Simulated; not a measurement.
# Sr2V2O6, r2SCAN: a self-consistent calculation at fixed positions

Program: an electronic-structure code (development build), plane waves with its own PAW datasets. The cell matches entry 1512117 of the Crystallography Open Database, at 0.969 times its volume per atom.

## Input

Lengths are in Å, energies in eV and positions fractional. Keys for the starting density, mixing and convergence are left out.

```yaml
crystal:
  lattice:
    - [3.80090838, 0.0, 3.80090838]
    - [0.0, 3.80090838, 0.0]
    - [3.80090838, 0.0, -3.80090838]
  atoms:
    - { symbol: Sr, position: [0.0, 0.5, 0.5] }
    - { symbol: Sr, position: [0.5, 0.5, 0.0] }
    - { symbol: V, position: [0.0, 0.0, 0.0], spin: 2.0 }
    - { symbol: V, position: [0.5, 0.0, 0.5], spin: 2.0 }
    - { symbol: O, position: [0.25, 0.0, 0.25] }
    - { symbol: O, position: [0.75, 0.0, 0.75] }
    - { symbol: O, position: [0.0, 0.5, 0.0] }
    - { symbol: O, position: [0.5, 0.5, 0.5] }
    - { symbol: O, position: [0.25, 0.0, 0.75] }
    - { symbol: O, position: [0.75, 0.0, 0.25] }
kpoints:
  mp_grid: { grid: [4, 5, 4], shift: [0.5, 0.0, 0.5] }
magnetization:
  spin_polarized: true
scf:
  occupations: { method: fermi_dirac }
hamiltonian:
  pseudopotentials: { kind: paw }
  xc: r2scan
basis:
  ecutwfc: 500
```

## Result

- Free energy: -16370.6383 eV per cell, -1637.0638 eV per atom (its zero depends on the PAW datasets)
- Energy extrapolated to zero smearing: -16370.5983 eV per cell
- Valence electrons: 82
- k-points at the start of the run: 9
- Spin: collinear
- Total spin moment of the cell: about 2.0 μB

Electrons near each atom are the smooth valence density's integral over a sphere (radii in Å: Sr 1.40, V 1.40, O 0.95). The spheres may overlap, only waves up to 11 Å⁻¹ are summed, and the values aren't ionic charges. The spin moments are the program's own, from other spheres that don't overlap.

| Atom | Electrons | Spin moment, μB |
|---|---|---|
| Sr 1 | 8.10 | 0.00 |
| Sr 2 | 8.10 | 0.00 |
| V 3 | 13.69 | 0.78 |
| V 4 | 13.69 | 0.78 |
| O 5 | 5.80 | -0.02 |
| O 6 | 5.80 | -0.02 |
| O 7 | 5.80 | -0.02 |
| O 8 | 5.80 | -0.02 |
| O 9 | 5.80 | -0.02 |
| O 10 | 5.80 | -0.02 |

Long-wave Fourier components of the smooth valence density, as its integral over the cell times exp(-iG·r), in electrons:

| h k l | d, Å | Re | Im |
|---|---|---|---|
| 0 1 0 | 3.801 | 17.2 | 0.00 |
| 1 0 1 | 3.801 | 17.2 | 0.00 |
| 1 0 -1 | 3.801 | 17.2 | 0.00 |
| 0 0 2 | 2.688 | 14.7 | 0.00 |
| 1 1 1 | 2.688 | 14.7 | 0.00 |
| 1 1 -1 | 2.688 | 14.7 | 0.00 |
| 1 -1 1 | 2.688 | 14.7 | 0.00 |
| 1 -1 -1 | 2.688 | 14.7 | 0.00 |
| 2 0 0 | 2.688 | 14.7 | 0.00 |
| 0 1 2 | 2.195 | -13.9 | 0.00 |
| 0 1 -2 | 2.195 | -13.9 | 0.00 |
| 2 1 0 | 2.195 | -13.9 | 0.00 |
| 2 -1 0 | 2.195 | -13.9 | 0.00 |
| 0 2 0 | 1.901 | 31.6 | 0.00 |

This state isn't known to be the ground state.
